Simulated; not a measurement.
# Cr2Ce2Cl4O2, r2SCAN: a self-consistent calculation at fixed positions

Program: an electronic-structure code (development build), plane waves with its own PAW datasets. The cell is a known structure type with other elements put in, then strained and with its atoms displaced. It was generated, and needn't be a real material.

## Input

Lengths are in Å, energies in eV and positions fractional. Keys for the starting density, mixing and convergence are left out.

```yaml
crystal:
  lattice:
    - [-0.125117, -0.048164, 3.90961]
    - [0.107343, -8.172948, 0.103088]
    - [5.881067, -0.094573, 1.76022]
  atoms:
    - { symbol: Cr, position: [0.518321, 0.493976, 0.004895] }
    - { symbol: Cr, position: [0.969785, 0.014137, 0.001223] }
    - { symbol: Ce, position: [0.258767, 0.786496, 0.476877] }
    - { symbol: Ce, position: [0.723791, 0.195086, 0.533074] }
    - { symbol: Cl, position: [0.567621, 0.80249, 0.909259] }
    - { symbol: Cl, position: [0.476445, 0.194913, 0.059924] }
    - { symbol: O, position: [0.891917, 0.936556, 0.335965] }
    - { symbol: O, position: [0.099746, 0.064504, 0.684713] }
    - { symbol: Cl, position: [0.863136, 0.539356, 0.281973] }
    - { symbol: Cl, position: [0.128223, 0.460864, 0.755826] }
kpoints:
  mp_grid: { grid: [5, 3, 3], shift: [0.5, 0.5, 0.5] }
magnetization:
  spin_polarized: true
scf:
  occupations: { method: gaussian, width: 0.135 }
hamiltonian:
  pseudopotentials: { kind: paw }
  xc: r2scan
basis:
  ecutwfc: 500
```

## Result

- Free energy: -25431.6977 eV per cell, -2543.1698 eV per atom (its zero depends on the PAW datasets)
- Energy extrapolated to zero smearing: -25431.6740 eV per cell
- Valence electrons: 92
- k-points at the start of the run: 23
- Spin: collinear
- Total spin moment of the cell: about 2.0 μB

Electrons near each atom are the smooth valence density's integral over a sphere (radii in Å: Cr 1.40, Ce 1.40, Cl 1.28, O 0.95). The spheres may overlap, only waves up to 11 Å⁻¹ are summed, and the values aren't ionic charges. The spin moments are the program's own, from other spheres that don't overlap.

| Atom | Electrons | Spin moment, μB |
|---|---|---|
| Cr 1 | 13.21 | -3.89 |
| Cr 2 | 13.46 | 2.99 |
| Ce 3 | 9.36 | 1.13 |
| Ce 4 | 9.40 | 1.12 |
| Cl 5 | 6.30 | 0.01 |
| Cl 6 | 6.38 | 0.01 |
| O 7 | 5.73 | -0.02 |
| O 8 | 5.77 | -0.01 |
| Cl 9 | 6.32 | -0.04 |
| Cl 10 | 6.34 | -0.04 |

Long-wave Fourier components of the smooth valence density, as its integral over the cell times exp(-iG·r), in electrons:

| h k l | d, Å | Re | Im |
|---|---|---|---|
| 0 1 0 | 8.169 | 8.30 | -1.29 |
| 0 0 1 | 5.933 | 11.3 | 1.57 |
| 0 1 1 | 4.861 | -0.66 | -1.77 |
| 0 1 -1 | 4.742 | -9.54 | -3.77 |
| 0 2 0 | 4.085 | 18.8 | -2.64 |
| 1 0 0 | 3.781 | 4.08 | 4.79 |
| 1 0 1 | 3.637 | -1.80 | 3.16 |
| 1 1 0 | 3.454 | 23.9 | 2.01 |
| 1 -1 0 | 3.409 | 14.1 | 1.52 |
| 0 2 1 | 3.406 | 21.1 | -1.14 |
| 1 1 1 | 3.364 | 9.60 | -0.87 |
| 0 2 -1 | 3.324 | 18.4 | 0.67 |
| 1 -1 1 | 3.284 | 16.6 | 1.37 |
| 0 0 2 | 2.966 | 19.7 | 1.81 |

This state isn't known to be the ground state. An open f shell has many self-consistent states, and a run often ends in a higher one.
